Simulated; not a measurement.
# Pd4Sr4, r2SCAN: a self-consistent calculation at fixed positions

Program: an electronic-structure code (development build), plane waves with its own PAW datasets. The cell is a slab in vacuum. It was generated, and needn't be a real material.

## Input

Lengths are in Å, energies in eV and positions fractional. Keys for the starting density, mixing and convergence are left out.

```yaml
crystal:
  lattice:
    - [4.879389, 0.0, 0.0]
    - [0.008764, -5.211989, 0.0]
    - [0.0, 0.0, 24.10652654]
  atoms:
    - { symbol: Pd, position: [0.248175, 0.993014, 0.41202614] }
    - { symbol: Pd, position: [0.752493, 0.001661, 0.59106054] }
    - { symbol: Pd, position: [0.251756, 0.501432, 0.4137386] }
    - { symbol: Pd, position: [0.766105, 0.49984, 0.58973958] }
    - { symbol: Sr, position: [0.737586, 0.26801, 0.47097751] }
    - { symbol: Sr, position: [0.26641, 0.24601, 0.64739839] }
    - { symbol: Sr, position: [0.755683, 0.73012, 0.35260161] }
    - { symbol: Sr, position: [0.25839, 0.752129, 0.52949388] }
kpoints:
  mp_grid: { grid: [4, 4, 1], shift: [0.5, 0.5, 0.0] }
magnetization:
  spin_polarized: false
scf:
  occupations: { method: fermi_dirac }
  lower_state_search: "off"
hamiltonian:
  pseudopotentials: { kind: paw }
  xc: r2scan
efield:
  axis: 3
  dipole_correction: true
basis:
  ecutwfc: 500
```

## Result

- Free energy: -42166.0621 eV per cell, -5270.7578 eV per atom (its zero depends on the PAW datasets)
- Energy extrapolated to zero smearing: -42166.0123 eV per cell
- Valence electrons: 112
- k-points at the start of the run: 8
- Spin: not polarised

Electrons near each atom are the smooth valence density's integral over a sphere (radii in Å: Pd 1.40, Sr 1.40). The spheres may overlap, only waves up to 11 Å⁻¹ are summed, and the values aren't ionic charges.

| Atom | Electrons |
|---|---|
| Pd 1 | 17.33 |
| Pd 2 | 17.34 |
| Pd 3 | 17.37 |
| Pd 4 | 17.34 |
| Sr 5 | 8.07 |
| Sr 6 | 8.00 |
| Sr 7 | 7.99 |
| Sr 8 | 8.07 |

Long-wave Fourier components of the smooth valence density, as its integral over the cell times exp(-iG·r), in electrons:

| h k l | d, Å | Re | Im |
|---|---|---|---|
| 0 0 1 | 24.107 | -91.9 | 0.66 |
| 0 0 2 | 12.053 | 43.3 | -0.70 |
| 0 0 3 | 8.036 | 8.32 | -0.14 |
| 0 0 4 | 6.027 | -41.5 | 1.57 |
| 0 1 0 | 5.212 | -1.44 | 0.63 |
| 0 1 1 | 5.094 | 10.3 | 0.42 |
| 0 1 -1 | 5.094 | -7.73 | -1.52 |
| 1 0 0 | 4.879 | 0.41 | -0.06 |
| 0 0 5 | 4.821 | 49.9 | -2.88 |
| 0 1 2 | 4.784 | -10.0 | -0.93 |
| 0 1 -2 | 4.784 | 8.00 | 1.59 |
| 1 0 1 | 4.782 | -19.2 | 0.62 |
| 1 0 -1 | 4.782 | 18.6 | 0.16 |
| 1 0 2 | 4.523 | 36.0 | -1.88 |

This state isn't known to be the ground state.
